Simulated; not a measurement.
# NiN2Br2, BLYP: a self-consistent calculation at fixed positions

Program: an electronic-structure code (development build), plane waves with its own PAW datasets. The cell is a known structure type with other elements put in, at an estimated volume. It was generated, and needn't be a real material.

## Input

Lengths are in Å, energies in eV and positions fractional. Keys for the starting density, mixing and convergence are left out.

```yaml
crystal:
  lattice:
    - [-4.00008981, 0.0, 0.0]
    - [0.0, -4.1405282, 4.1405282]
    - [0.0, 4.1405282, 4.1405282]
  atoms:
    - { symbol: Ni, position: [0.0, 0.0, 0.0] }
    - { symbol: "N", position: [0.0, 0.75, 0.25] }
    - { symbol: "N", position: [0.0, 0.25, 0.75] }
    - { symbol: Br, position: [0.5, 0.233, 0.233] }
    - { symbol: Br, position: [0.5, 0.767, 0.767] }
kpoints:
  mp_grid: { grid: [5, 3, 3], shift: [0.5, 0.0, 0.0] }
magnetization:
  spin_polarized: false
scf:
  occupations: { method: fermi_dirac }
  lower_state_search: "off"
hamiltonian:
  pseudopotentials: { kind: paw }
  xc: blyp
basis:
  ecutwfc: 420
```

## Result

- Free energy: -12198.5566 eV per cell, -2439.7113 eV per atom (its zero depends on the PAW datasets)
- Energy extrapolated to zero smearing: -12198.3463 eV per cell
- Valence electrons: 42
- k-points at the start of the run: 12
- Spin: not polarised

Electrons near each atom are the smooth valence density's integral over a sphere (radii in Å: Ni 1.38, N 1.02, Br 1.40). The spheres may overlap, only waves up to 11 Å⁻¹ are summed, and the values aren't ionic charges.

| Atom | Electrons |
|---|---|
| Ni 1 | 17.18 |
| N 2 | 4.15 |
| N 3 | 4.15 |
| Br 4 | 5.80 |
| Br 5 | 5.80 |

Long-wave Fourier components of the smooth valence density, as its integral over the cell times exp(-iG·r), in electrons:

| h k l | d, Å | Re | Im |
|---|---|---|---|
| 0 0 1 | 5.856 | 17.5 | 0.00 |
| 0 1 0 | 5.856 | 17.5 | 0.00 |
| 0 1 1 | 4.141 | 14.6 | 0.00 |
| 0 1 -1 | 4.141 | 15.8 | 0.00 |
| 1 0 0 | 4.000 | 14.4 | 0.00 |
| 1 0 1 | 3.303 | 13.3 | 0.00 |
| 1 0 -1 | 3.303 | 13.3 | 0.00 |
| 1 1 0 | 3.303 | 13.3 | 0.00 |
| 1 -1 0 | 3.303 | 13.3 | 0.00 |
| 0 0 2 | 2.928 | 1.99 | 0.00 |
| 0 2 0 | 2.928 | 1.99 | 0.00 |
| 1 1 1 | 2.877 | 24.5 | 0.00 |
| 1 1 -1 | 2.877 | 1.99 | 0.00 |
| 1 -1 1 | 2.877 | 1.99 | 0.00 |

This state isn't known to be the ground state.
